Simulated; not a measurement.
# Sn2As2Na2, LDA: a self-consistent calculation at fixed positions

Program: an electronic-structure code (development build), plane waves with its own PAW datasets. The cell is a known structure type with other elements put in, at an estimated volume, with no exact symmetry. It was generated, and needn't be a real material.

## Input

Lengths are in Å, energies in eV and positions fractional. Keys for the starting density, mixing and convergence are left out.

```yaml
crystal:
  lattice:
    - [2.01355337, 3.3347425, 0.10570777]
    - [-1.9519553, 3.29917841, -0.00138069]
    - [0.31382313, 0.17651505, 11.35255198]
  atoms:
    - { symbol: Sn, position: [0.959363, 0.006978, 0.372441] }
    - { symbol: Sn, position: [0.031141, 0.043832, 0.854952] }
    - { symbol: As, position: [0.339233, 0.321983, 0.470572] }
    - { symbol: As, position: [0.648206, 0.752912, 0.970185] }
    - { symbol: Na, position: [0.679653, 0.675533, 0.632697] }
    - { symbol: Na, position: [0.362519, 0.358444, 0.146414] }
kpoints:
  mp_grid: { grid: [5, 5, 2], shift: [0.5, 0.0, 0.0] }
magnetization:
  spin_polarized: false
scf:
  occupations: { method: fermi_dirac }
  lower_state_search: "off"
hamiltonian:
  pseudopotentials: { kind: paw }
  xc: lda
basis:
  ecutwfc: 420
```

## Result

- Free energy: -24240.7494 eV per cell, -4040.1249 eV per atom (its zero depends on the PAW datasets)
- Energy extrapolated to zero smearing: -24240.7397 eV per cell
- Valence electrons: 76
- k-points at the start of the run: 26
- Spin: not polarised

Electrons near each atom are the smooth valence density's integral over a sphere (radii in Å: Sn 1.40, As 1.40, Na 1.40). The spheres may overlap, only waves up to 11 Å⁻¹ are summed, and the values aren't ionic charges.

| Atom | Electrons |
|---|---|
| Sn 1 | 12.50 |
| Sn 2 | 12.38 |
| As 3 | 14.38 |
| As 4 | 14.21 |
| Na 5 | 8.30 |
| Na 6 | 8.26 |

Long-wave Fourier components of the smooth valence density, as the integral over the cell of the density times exp(-iG·r), in electrons:

| h k l | d, Å | Re | Im |
|---|---|---|---|
| 0 0 1 | 11.336 | -1.67 | 0.53 |
| 0 0 2 | 5.668 | 18.4 | 16.9 |
| 0 0 3 | 3.779 | -2.62 | -0.92 |
| 1 0 0 | 3.426 | -2.16 | 0.96 |
| 0 1 0 | 3.375 | 5.64 | -0.96 |
| 1 0 1 | 3.338 | -11.2 | 9.56 |
| 1 1 0 | 3.315 | -3.34 | 2.02 |
| 0 1 -1 | 3.262 | 14.2 | 9.03 |
| 1 0 -1 | 3.224 | 6.97 | 5.50 |
| 1 1 1 | 3.209 | 14.5 | -13.6 |
| 0 1 1 | 3.208 | -7.48 | 13.6 |
| 1 1 -1 | 3.156 | -18.4 | -8.02 |
| 1 0 2 | 3.017 | -11.0 | 19.2 |
| 0 1 -2 | 2.940 | -7.80 | -18.7 |

This state isn't known to be the ground state.
